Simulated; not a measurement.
# Sc4Ho2, r2SCAN: a self-consistent calculation at fixed positions

Program: an electronic-structure code (development build), plane waves with its own PAW datasets. The cell is a known structure type with other elements put in, then strained and with its atoms displaced. It was generated, and needn't be a real material.

## Input

Lengths are in Å, energies in eV and positions fractional. Keys for the starting density, mixing and convergence are left out.

```yaml
crystal:
  lattice:
    - [4.012824, -0.000654, 0.002453]
    - [2.007704, -7.954781, 0.014206]
    - [-0.002434, 0.006519, -3.990819]
  atoms:
    - { symbol: Sc, position: [0.758112, 0.519113, 0.762919] }
    - { symbol: Sc, position: [0.260941, 0.480644, 0.245089] }
    - { symbol: Ho, position: [0.129832, 0.794217, 0.746942] }
    - { symbol: Ho, position: [0.848438, 0.229527, 0.241839] }
    - { symbol: Sc, position: [0.46391, 0.121016, 0.751089] }
    - { symbol: Sc, position: [0.568468, 0.908245, 0.247474] }
kpoints:
  mp_grid: { grid: [5, 3, 5], shift: [0.0, 0.0, 0.0] }
magnetization:
  spin_polarized: false
scf:
  occupations: { method: gaussian, width: 0.0395 }
  lower_state_search: standard
hamiltonian:
  pseudopotentials: { kind: paw }
  xc: r2scan
basis:
  ecutwfc: 500
```

## Result

- Free energy: -31213.6064 eV per cell, -5202.2677 eV per atom (its zero depends on the PAW datasets)
- Energy extrapolated to zero smearing: -31213.5900 eV per cell
- Valence electrons: 86
- k-points at the start of the run: 38
- Spin: not polarised

Electrons near each atom are the smooth valence density's integral over a sphere (radii in Å: Sc 1.40, Ho 1.40). The spheres may overlap, only waves up to 11 Å⁻¹ are summed, and the values aren't ionic charges.

| Atom | Electrons |
|---|---|
| Sc 1 | 9.75 |
| Sc 2 | 9.80 |
| Ho 3 | 19.16 |
| Ho 4 | 19.28 |
| Sc 5 | 9.84 |
| Sc 6 | 9.81 |

Long-wave Fourier components of the smooth valence density, as its integral over the cell times exp(-iG·r), in electrons:

| h k l | d, Å | Re | Im |
|---|---|---|---|
| 0 1 0 | 7.954 | 3.62 | -2.07 |
| 0 0 1 | 3.991 | 1.58 | -0.02 |
| 0 2 0 | 3.977 | -10.3 | 3.73 |
| 1 1 0 | 3.891 | 12.0 | 2.72 |
| 1 0 0 | 3.891 | 5.38 | 2.87 |
| 0 1 -1 | 3.572 | 21.6 | -2.40 |
| 0 1 1 | 3.562 | -22.8 | 0.44 |
| 1 2 0 | 3.200 | -11.5 | 2.44 |
| 1 -1 0 | 3.199 | -23.0 | -2.56 |
| 0 2 -1 | 2.822 | -3.74 | 0.31 |
| 0 2 1 | 2.812 | 4.23 | -0.94 |
| 1 1 -1 | 2.789 | 4.28 | -0.84 |
| 1 0 -1 | 2.786 | -11.8 | -0.64 |
| 1 0 1 | 2.785 | 12.0 | 2.70 |

This state isn't known to be the ground state.
